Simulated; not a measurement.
# Br5ClPt2, a composed functional: a self-consistent calculation at fixed positions

Program: an electronic-structure code (development build), plane waves with its own PAW datasets. The cell is a crystal's, with a point defect. It was generated, and needn't be a real material.

## Input

Lengths are in Å, energies in eV and positions fractional. Keys for the starting density, mixing and convergence are left out.

```yaml
crystal:
  lattice:
    - [3.452481, 5.828699, 0.084152]
    - [3.418655, -5.809127, -0.052038]
    - [2.264244, -0.063127, -5.962488]
  atoms:
    - { symbol: Br, position: [0.22738, 0.181009, 0.786411] }
    - { symbol: Cl, position: [0.789931, 0.781797, 0.162461] }
    - { symbol: Br, position: [0.990204, 0.612064, 0.718609] }
    - { symbol: Br, position: [0.404329, 0.085469, 0.262308] }
    - { symbol: Br, position: [0.049467, 0.4169, 0.253383] }
    - { symbol: Br, position: [0.608209, 0.005233, 0.732323] }
    - { symbol: Pt, position: [0.160536, 0.824764, 0.974191] }
    - { symbol: Pt, position: [0.914154, 0.224302, 0.999554] }
kpoints:
  mp_grid: { grid: [3, 3, 3], shift: [0.5, 0.5, 0.5] }
magnetization:
  spin_polarized: false
scf:
  occupations: { method: fermi_dirac }
  lower_state_search: "off"
hamiltonian:
  pseudopotentials: { kind: paw }
  xc: { exchange: { pbe: 0.43, rpw86: 0.57 }, correlation: lyp }
total_charge: 2
basis:
  ecutwfc: 420
```

## Result

- Free energy: -40219.5341 eV per cell, -5027.4418 eV per atom (its zero depends on the PAW datasets)
- Energy extrapolated to zero smearing: -40219.4651 eV per cell
- Valence electrons: 76
- k-points at the start of the run: 14
- Spin: not polarised

Electrons near each atom are the smooth valence density's integral over a sphere (radii in Å: Br 1.40, Cl 1.28, Pt 1.40). The spheres may overlap, only waves up to 11 Å⁻¹ are summed, and the values aren't ionic charges.

| Atom | Electrons |
|---|---|
| Br 1 | 6.12 |
| Cl 2 | 6.01 |
| Br 3 | 5.89 |
| Br 4 | 5.70 |
| Br 5 | 6.03 |
| Br 6 | 5.76 |
| Pt 7 | 16.83 |
| Pt 8 | 16.66 |

Long-wave Fourier components of the smooth valence density, as its integral over the cell times exp(-iG·r), in electrons:

| h k l | d, Å | Re | Im |
|---|---|---|---|
| 0 0 1 | 5.972 | 32.8 | 2.74 |
| 1 -1 0 | 5.818 | -16.6 | -2.14 |
| 1 0 0 | 5.664 | 24.9 | -5.72 |
| 0 1 0 | 5.599 | 13.8 | -2.74 |
| 0 1 1 | 4.938 | 8.45 | 3.13 |
| 1 0 1 | 4.901 | 23.9 | -2.02 |
| 1 -1 -1 | 4.217 | -9.56 | 4.23 |
| 1 -1 1 | 4.119 | -4.70 | -1.75 |
| 1 0 -1 | 3.608 | 14.6 | -3.73 |
| 0 1 -1 | 3.561 | 9.01 | -2.80 |
| 1 1 1 | 3.368 | 15.8 | -4.27 |
| 2 -1 0 | 3.342 | -23.5 | 8.01 |
| 1 -2 0 | 3.302 | -21.4 | -4.46 |
| 1 1 0 | 3.217 | 1.73 | -4.72 |

This state isn't known to be the ground state.
